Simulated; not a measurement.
# Mo2Zn4, PBE +U with spin-orbit coupling: a self-consistent calculation at fixed positions

Program: an electronic-structure code (development build), plane waves with its own PAW datasets. The cell is a known structure type with other elements put in, at an estimated volume. It was generated, and needn't be a real material.

## Input

Lengths are in Å, energies in eV and positions fractional. Keys for the starting density, mixing and convergence are left out.

```yaml
crystal:
  lattice:
    - [0.0, 3.700863, 3.700863]
    - [3.700863, 0.0, 3.700863]
    - [3.700863, 3.700863, 0.0]
  atoms:
    - { symbol: Mo, position: [0.0, 0.0, 0.0], spin: 2, spin_axis: [0.0, 0.70711, 0.70711] }
    - { symbol: Mo, position: [0.25, 0.25, 0.25], spin: 2, spin_axis: [0.0, 0.70711, 0.70711] }
    - { symbol: Zn, position: [0.625, 0.625, 0.625] }
    - { symbol: Zn, position: [0.125, 0.625, 0.625] }
    - { symbol: Zn, position: [0.625, 0.625, 0.125] }
    - { symbol: Zn, position: [0.625, 0.125, 0.625] }
kpoints:
  mp_grid: { grid: [4, 4, 4], shift: [0.0, 0.0, 0.0] }
magnetization:
  noncollinear: true
  spin_orbit: true
scf:
  occupations: { method: fermi_dirac }
hamiltonian:
  pseudopotentials: { kind: paw_fr }
  xc: pbe
  hubbard:
    sites: [{ species: Mo, l: d, u_eff: 3.12 }]
    projectors: all-electron-ortho-atomic
basis:
  ecutwfc: 420
```

## Result

- Free energy: -23184.4541 eV per cell, -3864.0757 eV per atom (its zero depends on the PAW datasets)
- Energy extrapolated to zero smearing: -23184.4479 eV per cell
- Valence electrons: 76
- k-points at the start of the run: 64 (the crystal's symmetry wasn't imposed)
- Spin: spinor wavefunctions
- Total spin moment of the cell: about (0.0, 0.0, 0.0) μB

Electrons near each atom are the smooth valence density's integral over a sphere (radii in Å: Mo 1.40, Zn 1.40). The spheres may overlap, only waves up to 11 Å⁻¹ are summed, and the values aren't ionic charges. The spin moments are the program's own, under a smooth weight round each atom that overlaps its neighbours', so an atom can show some of a neighbour's spin and they needn't add up to the total.

| Atom | Electrons | Spin moment (x, y, z), μB |
|---|---|---|
| Mo 1 | 12.28 | 2.50, 0.00, 0.00 |
| Mo 2 | 12.28 | -2.50, 0.00, 0.00 |
| Zn 3 | 11.36 | 0.00, 0.00, 0.00 |
| Zn 4 | 11.36 | 0.00, 0.00, 0.00 |
| Zn 5 | 11.36 | 0.00, 0.00, 0.00 |
| Zn 6 | 11.36 | 0.00, 0.00, 0.00 |

Eigenvalues of the Hubbard occupation matrices (spin and orbital together):

- Mo 1 4d: 0.12 0.12 0.18 0.18 0.19 0.90 0.90 0.92 0.92 0.92
- Mo 2 4d: 0.12 0.12 0.18 0.18 0.19 0.90 0.90 0.92 0.92 0.92

Long-wave Fourier components of the smooth valence density, as its integral over the cell times exp(-iG·r), in electrons:

| h k l | d, Å | Re | Im |
|---|---|---|---|
| 0 1 0 | 4.273 | -3.77 | 3.77 |
| 1 0 0 | 4.273 | -3.77 | 3.77 |
| 0 0 1 | 4.273 | -3.77 | 3.77 |
| 1 1 1 | 4.273 | -3.77 | -3.77 |
| 1 -1 0 | 2.617 | 13.2 | 0.00 |
| 0 1 -1 | 2.617 | 13.2 | 0.00 |
| 1 0 -1 | 2.617 | 13.2 | 0.00 |
| 1 2 1 | 2.617 | 13.2 | 0.00 |
| 2 1 1 | 2.617 | 13.2 | 0.00 |
| 1 1 2 | 2.617 | 13.2 | 0.00 |
| 1 -1 1 | 2.232 | 15.0 | -15.0 |
| 1 -1 -1 | 2.232 | 15.0 | 15.0 |
| 0 2 1 | 2.232 | 15.0 | 15.0 |
| 1 1 -1 | 2.232 | 15.0 | -15.0 |

This state isn't known to be the ground state.
